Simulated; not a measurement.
# Ge2Co2Cr2O2H2Ca, r2SCAN: a self-consistent calculation at fixed positions

Program: an electronic-structure code (development build), plane waves with its own PAW datasets. The cell is a stack of two films. It was generated, and needn't be a real material.

## Input

Lengths are in Å, energies in eV and positions fractional. Keys for the starting density, mixing and convergence are left out.

```yaml
crystal:
  lattice:
    - [4.016899, 0.035302, 0.115659]
    - [-0.046217, -5.144638, 0.122169]
    - [0.21278, -0.171674, 7.151389]
  atoms:
    - { symbol: Ge, position: [0.267366, 0.368412, 0.086592] }
    - { symbol: Ge, position: [0.224367, 0.863918, 0.447471] }
    - { symbol: Co, position: [0.261642, 0.864395, 0.0927] }
    - { symbol: Co, position: [0.270672, 0.366839, 0.43611] }
    - { symbol: Cr, position: [0.753834, 0.635229, 0.271385] }
    - { symbol: Cr, position: [0.735304, 0.113566, 0.281556] }
    - { symbol: O, position: [0.198083, 0.495521, 0.741247] }
    - { symbol: O, position: [0.706081, 0.932661, 0.892626] }
    - { symbol: H, position: [0.180936, 0.285007, 0.766645] }
    - { symbol: H, position: [0.69532, 0.125176, 0.879791] }
    - { symbol: Ca, position: [0.683242, 0.706334, 0.60767] }
kpoints:
  mp_grid: { grid: [5, 4, 3], shift: [0.0, 0.0, 0.5] }
magnetization:
  spin_polarized: false
scf:
  occupations: { method: fermi_dirac, width: 0.0493 }
  lower_state_search: "off"
hamiltonian:
  pseudopotentials: { kind: paw }
  xc: r2scan
basis:
  ecutwfc: 500
```

## Result

- Free energy: -28618.5761 eV per cell, -2601.6887 eV per atom (its zero depends on the PAW datasets)
- Energy extrapolated to zero smearing: -28618.5192 eV per cell
- Valence electrons: 114
- k-points at the start of the run: 31
- Spin: not polarised

Electrons near each atom are the smooth valence density's integral over a sphere (radii in Å: Ge 1.40, Co 1.39, Cr 1.40, O 0.95, H 0.66, Ca 1.40). The spheres may overlap, only waves up to 11 Å⁻¹ are summed, and the values aren't ionic charges.

| Atom | Electrons |
|---|---|
| Ge 1 | 12.94 |
| Ge 2 | 13.39 |
| Co 3 | 16.50 |
| Co 4 | 16.66 |
| Cr 5 | 13.46 |
| Cr 6 | 13.32 |
| O 7 | 5.69 |
| O 8 | 5.75 |
| H 9 | 0.80 |
| H 10 | 1.00 |
| Ca 11 | 8.95 |

Long-wave Fourier components of the smooth valence density, as its integral over the cell times exp(-iG·r), in electrons:

| h k l | d, Å | Re | Im |
|---|---|---|---|
| 0 0 1 | 7.136 | -8.81 | -35.1 |
| 0 1 0 | 5.139 | -1.51 | 10.0 |
| 0 1 1 | 4.270 | 5.25 | -4.29 |
| 0 1 -1 | 4.078 | 11.4 | 3.96 |
| 1 0 0 | 4.011 | -5.59 | -21.9 |
| 1 0 1 | 3.588 | -3.88 | -0.52 |
| 0 0 2 | 3.568 | 5.50 | 0.08 |
| 1 0 -1 | 3.412 | 2.32 | -2.84 |
| 1 -1 0 | 3.193 | 7.26 | 8.40 |
| 1 1 0 | 3.132 | -8.56 | 9.00 |
| 0 1 2 | 3.000 | 13.1 | 4.08 |
| 1 1 1 | 2.951 | 0.96 | -5.98 |
| 1 -1 1 | 2.933 | -17.7 | 3.28 |
| 1 -1 -1 | 2.896 | -0.26 | -0.44 |

This state isn't known to be the ground state.
